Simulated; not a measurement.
# TiS2Li, a composed functional: a self-consistent calculation at fixed positions

Program: an electronic-structure code (development build), plane waves with its own PAW datasets. The cell is strained, with displaced atoms. It was generated, and needn't be a real material.

## Input

Lengths are in Å, energies in eV and positions fractional. Keys for the starting density, mixing and convergence are left out.

```yaml
crystal:
  lattice:
    - [3.42334, 0.015149, -0.010057]
    - [-1.69855, 3.013889, 0.030351]
    - [-0.016818, 0.048896, 5.73403]
  atoms:
    - { symbol: Ti, position: [0.932431, 0.969419, 0.979503], spin: 1.0 }
    - { symbol: S, position: [0.362168, 0.693462, 0.302554] }
    - { symbol: S, position: [0.698381, 0.338635, 0.73044] }
    - { symbol: Li, position: [0.00272, 0.988693, 0.490161] }
kpoints:
  mp_grid: { grid: [6, 6, 3], shift: [0, 0, 0] }
magnetization:
  spin_polarized: true
scf:
  occupations: { method: fermi_dirac, width: 0.0189 }
hamiltonian:
  pseudopotentials: { kind: paw }
  xc:
    exchange: pbe
    correlation: pbe
    exx: [{ coeff: 0.364, omega: 0.963 }, { coeff: 0.068 }]
basis:
  ecutwfc: 420
```

## Result

- Free energy: -4514.2007 eV per cell, -1128.5502 eV per atom (its zero depends on the PAW datasets)
- Energy extrapolated to zero smearing: -4514.2007 eV per cell
- Valence electrons: 27
- k-points at the start of the run: 56
- Spin: collinear
- Total spin moment of the cell: about 1.0 μB

Electrons near each atom are the smooth valence density's integral over a sphere (radii in Å: Ti 1.40, S 1.32, Li 1.40). The spheres may overlap, only waves up to 11 Å⁻¹ are summed, and the values aren't ionic charges. The spin moments are the program's own, from other spheres that don't overlap.

| Atom | Electrons | Spin moment, μB |
|---|---|---|
| Ti 1 | 10.86 | 0.73 |
| S 2 | 5.43 | -0.01 |
| S 3 | 5.55 | -0.01 |
| Li 4 | 3.61 | 0.01 |

Long-wave Fourier components of the smooth valence density, as its integral over the cell times exp(-iG·r), in electrons:

| h k l | d, Å | Re | Im |
|---|---|---|---|
| 0 0 1 | 5.733 | 5.35 | 1.31 |
| 0 1 0 | 3.021 | 6.69 | 1.78 |
| 1 0 0 | 2.990 | 5.85 | 3.46 |
| 1 -1 0 | 2.967 | 5.89 | 1.77 |
| 0 0 2 | 2.867 | 4.14 | 3.02 |
| 0 1 1 | 2.692 | 8.56 | 0.98 |
| 1 0 1 | 2.654 | 0.75 | 4.30 |
| 0 1 -1 | 2.654 | 1.51 | 0.40 |
| 1 -1 -1 | 2.650 | 1.90 | 0.93 |
| 1 0 -1 | 2.647 | 8.44 | 1.70 |
| 1 -1 1 | 2.621 | 7.90 | 1.59 |
| 0 1 2 | 2.097 | 6.11 | 2.52 |
| 1 -1 -2 | 2.076 | 8.18 | -0.23 |
| 1 0 2 | 2.072 | 6.70 | 2.71 |

This state isn't known to be the ground state.
